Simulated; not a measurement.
# H2Pt2HoNaPb3, r2SCAN: a self-consistent calculation at fixed positions

Program: an electronic-structure code (development build), plane waves with its own PAW datasets. The cell is a stack of two films. It was generated, and needn't be a real material.

## Input

Lengths are in Å, energies in eV and positions fractional. Keys for the starting density, mixing and convergence are left out.

```yaml
crystal:
  lattice:
    - [7.447195, 0.031806, -0.003956]
    - [-0.020733, -4.830513, 0.007014]
    - [-0.003593, -0.009774, 6.824092]
  atoms:
    - { symbol: H, position: [0.111234, 0.858155, 0.176275] }
    - { symbol: H, position: [0.443022, 0.664367, 0.177075] }
    - { symbol: Pt, position: [0.112208, 0.223635, 0.175599] }
    - { symbol: Pt, position: [0.450029, 0.303246, 0.172386] }
    - { symbol: Ho, position: [0.776676, 0.770373, 0.174854] }
    - { symbol: Na, position: [0.471023, 0.974314, 0.536387] }
    - { symbol: Pb, position: [0.222413, 0.472928, 0.786327] }
    - { symbol: Pb, position: [0.717623, 0.471533, 0.790494] }
    - { symbol: Pb, position: [0.973124, 0.96758, 0.532412] }
kpoints:
  mp_grid: { grid: [3, 4, 3], shift: [0.5, 0.0, 0.5] }
magnetization:
  spin_polarized: false
scf:
  occupations: { method: fermi_dirac, width: 0.0479 }
  lower_state_search: standard
hamiltonian:
  pseudopotentials: { kind: paw }
  xc: r2scan
basis:
  ecutwfc: 500
```

## Result

- Free energy: -73683.0564 eV per cell, -8187.0063 eV per atom (its zero depends on the PAW datasets)
- Energy extrapolated to zero smearing: -73682.9627 eV per cell
- Valence electrons: 110
- k-points at the start of the run: 19
- Spin: not polarised

Electrons near each atom are the smooth valence density's integral over a sphere (radii in Å: H 0.66, Pt 1.40, Ho 1.40, Na 1.40, Pb 1.40). The spheres may overlap, only waves up to 11 Å⁻¹ are summed, and the values aren't ionic charges.

| Atom | Electrons |
|---|---|
| H 1 | 0.60 |
| H 2 | 0.61 |
| Pt 3 | 16.90 |
| Pt 4 | 16.90 |
| Ho 5 | 18.80 |
| Na 6 | 8.21 |
| Pb 7 | 11.87 |
| Pb 8 | 11.96 |
| Pb 9 | 11.99 |

Long-wave Fourier components of the smooth valence density, as its integral over the cell times exp(-iG·r), in electrons:

| h k l | d, Å | Re | Im |
|---|---|---|---|
| 1 0 0 | 7.447 | 3.58 | 2.64 |
| 0 0 1 | 6.824 | 10.2 | -19.4 |
| 1 0 -1 | 5.034 | -5.24 | 0.58 |
| 1 0 1 | 5.029 | -1.71 | 0.86 |
| 0 1 0 | 4.830 | -3.04 | -10.5 |
| 1 -1 0 | 4.068 | 37.2 | -3.30 |
| 1 1 0 | 4.037 | -17.9 | 7.32 |
| 0 1 1 | 3.948 | -25.9 | -22.4 |
| 0 1 -1 | 3.937 | -15.3 | 6.56 |
| 2 0 0 | 3.724 | -2.82 | -1.51 |
| 1 -1 -1 | 3.499 | 15.1 | 26.8 |
| 1 -1 1 | 3.490 | 10.9 | -29.1 |
| 1 1 1 | 3.477 | -5.05 | 18.8 |
| 1 1 -1 | 3.472 | -14.6 | -15.4 |

This state isn't known to be the ground state.
